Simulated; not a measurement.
# Pt2Te4ZrSrO3, a composed functional: a self-consistent calculation at fixed positions

Program: an electronic-structure code (development build), plane waves with its own PAW datasets. The cell is a stack of two films. It was generated, and needn't be a real material.

## Input

Lengths are in Å, energies in eV and positions fractional. Keys for the starting density, mixing and convergence are left out.

```yaml
crystal:
  lattice:
    - [4.174295, -0.03487, -0.052944]
    - [0.039967, -4.721111, 0.046388]
    - [-0.154049, -0.117761, 12.112846]
  atoms:
    - { symbol: Pt, position: [0.938308, 0.342106, 0.265246] }
    - { symbol: Pt, position: [0.432159, 0.349308, 0.587367] }
    - { symbol: Te, position: [0.936395, 0.607915, 0.053936] }
    - { symbol: Te, position: [0.439165, 0.594372, 0.377235] }
    - { symbol: Te, position: [0.43193, 0.092428, 0.163792] }
    - { symbol: Te, position: [0.935999, 0.094409, 0.478979] }
    - { symbol: Zr, position: [0.602138, 0.742066, 0.76342] }
    - { symbol: Sr, position: [0.092966, 0.23232, 0.920587] }
    - { symbol: O, position: [0.611037, 0.237217, 0.763813] }
    - { symbol: O, position: [0.089897, 0.736215, 0.763414] }
    - { symbol: O, position: [0.592585, 0.738447, 0.919491] }
kpoints:
  mp_grid: { grid: [4, 4, 2], shift: [0.0, 0.0, 0.5] }
magnetization:
  spin_polarized: false
scf:
  occupations: { method: fermi_dirac, width: 0.1094 }
  lower_state_search: "off"
hamiltonian:
  pseudopotentials: { kind: paw }
  xc: { exchange: rpbe, correlation: lyp }
basis:
  ecutwfc: 420
```

## Result

- Free energy: -62437.0522 eV per cell, -5676.0957 eV per atom (its zero depends on the PAW datasets)
- Energy extrapolated to zero smearing: -62436.9532 eV per cell
- Valence electrons: 140
- k-points at the start of the run: 16
- Spin: not polarised

Electrons near each atom are the smooth valence density's integral over a sphere (radii in Å: Pt 1.40, Te 1.40, Zr 1.40, Sr 1.40, O 0.95). The spheres may overlap, only waves up to 11 Å⁻¹ are summed, and the values aren't ionic charges.

| Atom | Electrons |
|---|---|
| Pt 1 | 17.00 |
| Pt 2 | 16.86 |
| Te 3 | 14.28 |
| Te 4 | 14.06 |
| Te 5 | 14.12 |
| Te 6 | 14.03 |
| Zr 7 | 10.33 |
| Sr 8 | 8.21 |
| O 9 | 5.60 |
| O 10 | 5.70 |
| O 11 | 5.73 |

Long-wave Fourier components of the smooth valence density, as its integral over the cell times exp(-iG·r), in electrons:

| h k l | d, Å | Re | Im |
|---|---|---|---|
| 0 0 1 | 12.108 | -4.96 | -8.81 |
| 0 0 2 | 6.054 | -3.91 | 0.41 |
| 0 1 0 | 4.720 | -15.8 | -15.8 |
| 0 1 1 | 4.428 | -11.1 | 19.2 |
| 0 1 -1 | 4.368 | 14.2 | 12.8 |
| 1 0 0 | 4.173 | -4.51 | 3.98 |
| 0 0 3 | 4.036 | -7.41 | -3.36 |
| 1 0 -1 | 3.977 | 13.0 | 16.9 |
| 1 0 1 | 3.914 | 9.23 | -7.81 |
| 0 1 2 | 3.759 | -12.1 | -3.37 |
| 0 1 -2 | 3.687 | 14.8 | 4.58 |
| 1 0 -2 | 3.478 | 14.4 | -9.22 |
| 1 0 2 | 3.395 | 5.47 | 4.01 |
| 1 1 0 | 3.153 | -2.98 | -5.41 |

This state isn't known to be the ground state.
